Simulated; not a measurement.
# Rb2HgO2, a composed functional: a self-consistent calculation at fixed positions

Program: an electronic-structure code (development build), plane waves with its own PAW datasets. The cell is a known structure type with other elements put in, at an estimated volume. It was generated, and needn't be a real material.

## Input

Lengths are in Å, energies in eV and positions fractional. Keys for the starting density, mixing and convergence are left out.

```yaml
crystal:
  lattice:
    - [0.0, 4.028698, 0.0]
    - [4.028698, 0.0, 0.0]
    - [2.014349, 2.014349, -7.117914]
  atoms:
    - { symbol: Rb, position: [0.331, 0.331, 0.338] }
    - { symbol: Rb, position: [0.669, 0.669, 0.662] }
    - { symbol: Hg, position: [0.0, 0.0, 0.0] }
    - { symbol: O, position: [0.141, 0.141, 0.718] }
    - { symbol: O, position: [0.859, 0.859, 0.282] }
kpoints:
  mp_grid: { grid: [5, 5, 3], shift: [0.0, 0.0, 0.5] }
magnetization:
  spin_polarized: false
scf:
  occupations: { method: fermi_dirac }
  lower_state_search: "off"
hamiltonian:
  pseudopotentials: { kind: paw }
  xc: { exchange: slater, correlation: lda }
basis:
  ecutwfc: 420
```

## Result

- Free energy: -20974.7730 eV per cell, -4194.9546 eV per atom (its zero depends on the PAW datasets)
- Energy extrapolated to zero smearing: -20974.7729 eV per cell
- Valence electrons: 50
- k-points at the start of the run: 24
- Spin: not polarised

Electrons near each atom are the smooth valence density's integral over a sphere (radii in Å: Rb 1.40, Hg 1.40, O 0.95). The spheres may overlap, only waves up to 11 Å⁻¹ are summed, and the values aren't ionic charges.

| Atom | Electrons |
|---|---|
| Rb 1 | 7.50 |
| Rb 2 | 7.50 |
| Hg 3 | 18.79 |
| O 4 | 5.54 |
| O 5 | 5.54 |

Long-wave Fourier components of the smooth valence density, as its integral over the cell times exp(-iG·r), in electrons:

| h k l | d, Å | Re | Im |
|---|---|---|---|
| 0 0 1 | 7.118 | 7.76 | 0.00 |
| 0 1 0 | 3.877 | 16.0 | 0.00 |
| 0 1 1 | 3.877 | 16.0 | 0.00 |
| 1 0 0 | 3.877 | 16.0 | 0.00 |
| 1 0 1 | 3.877 | 16.0 | 0.00 |
| 0 0 2 | 3.559 | 0.11 | 0.00 |
| 0 1 2 | 3.071 | 13.2 | 0.00 |
| 0 1 -1 | 3.071 | 13.2 | 0.00 |
| 1 0 2 | 3.071 | 13.2 | 0.00 |
| 1 0 -1 | 3.071 | 13.2 | 0.00 |
| 1 1 1 | 2.849 | 28.2 | 0.00 |
| 1 -1 0 | 2.849 | 28.2 | 0.00 |
| 1 1 0 | 2.645 | 5.75 | 0.00 |
| 1 1 2 | 2.645 | 5.75 | 0.00 |

This state isn't known to be the ground state.
